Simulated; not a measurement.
# Cu2C2O6, r2SCAN: a self-consistent calculation at fixed positions

Program: an electronic-structure code (development build), plane waves with its own PAW datasets. The cell matches entry 9000104 of the Crystallography Open Database, at 1.023 times its volume per atom.

## Input

Lengths are in Å, energies in eV and positions fractional. Keys for the starting density, mixing and convergence are left out.

```yaml
crystal:
  lattice:
    - [2.41626725, 1.39503663, 5.19930734]
    - [-2.41626725, 1.39503663, 5.19930734]
    - [0.0, -2.79006319, 5.19930734]
  atoms:
    - { symbol: Cu, position: [0.0, 0.0, 0.0] }
    - { symbol: Cu, position: [0.5, 0.5, 0.5] }
    - { symbol: C, position: [0.25, 0.25, 0.25] }
    - { symbol: C, position: [0.75, 0.75, 0.75] }
    - { symbol: O, position: [0.5181, 0.9819, 0.25] }
    - { symbol: O, position: [0.25, 0.5181, 0.9819] }
    - { symbol: O, position: [0.9819, 0.25, 0.5181] }
    - { symbol: O, position: [0.4819, 0.0181, 0.75] }
    - { symbol: O, position: [0.75, 0.4819, 0.0181] }
    - { symbol: O, position: [0.0181, 0.75, 0.4819] }
kpoints:
  mp_grid: { grid: [5, 5, 5], shift: [0.5, 0.5, 0.5] }
magnetization:
  spin_polarized: false
scf:
  occupations: { method: fermi_dirac }
  lower_state_search: "off"
hamiltonian:
  pseudopotentials: { kind: paw }
  xc: r2scan
basis:
  ecutwfc: 500
```

## Result

- Free energy: -17172.0561 eV per cell, -1717.2056 eV per atom (its zero depends on the PAW datasets)
- Energy extrapolated to zero smearing: -17171.9491 eV per cell
- Valence electrons: 82
- k-points at the start of the run: 19
- Spin: not polarised

Electrons near each atom are the smooth valence density's integral over a sphere (radii in Å: Cu 1.40, C 1.06, O 0.95). The spheres may overlap, only waves up to 11 Å⁻¹ are summed, and the values aren't ionic charges.

| Atom | Electrons |
|---|---|
| Cu 1 | 18.15 |
| Cu 2 | 18.15 |
| C 3 | 5.80 |
| C 4 | 5.80 |
| O 5 | 5.91 |
| O 6 | 5.91 |
| O 7 | 5.91 |
| O 8 | 5.91 |
| O 9 | 5.91 |
| O 10 | 5.91 |

Long-wave Fourier components of the smooth valence density, as the integral over the cell of the density times exp(-iG·r), in electrons:

| h k l | d, Å | Re | Im |
|---|---|---|---|
| 1 1 0 | 3.688 | 18.7 | 0.00 |
| 1 0 1 | 3.688 | 18.7 | 0.00 |
| 0 1 1 | 3.688 | 18.7 | 0.00 |
| 2 1 1 | 2.853 | 38.6 | 0.00 |
| 1 2 1 | 2.853 | 38.6 | 0.00 |
| 1 1 2 | 2.853 | 38.6 | 0.00 |
| 2 2 2 | 2.600 | -0.39 | 0.00 |
| 0 1 -1 | 2.416 | 19.8 | 0.00 |
| 1 0 -1 | 2.416 | 19.8 | 0.00 |
| 1 -1 0 | 2.416 | 19.8 | 0.00 |
| 2 1 0 | 2.191 | 15.0 | 0.00 |
| 1 2 0 | 2.191 | -15.0 | 0.00 |
| 2 0 1 | 2.191 | -15.0 | 0.00 |
| 0 1 2 | 2.191 | -15.0 | 0.00 |

This state isn't known to be the ground state.
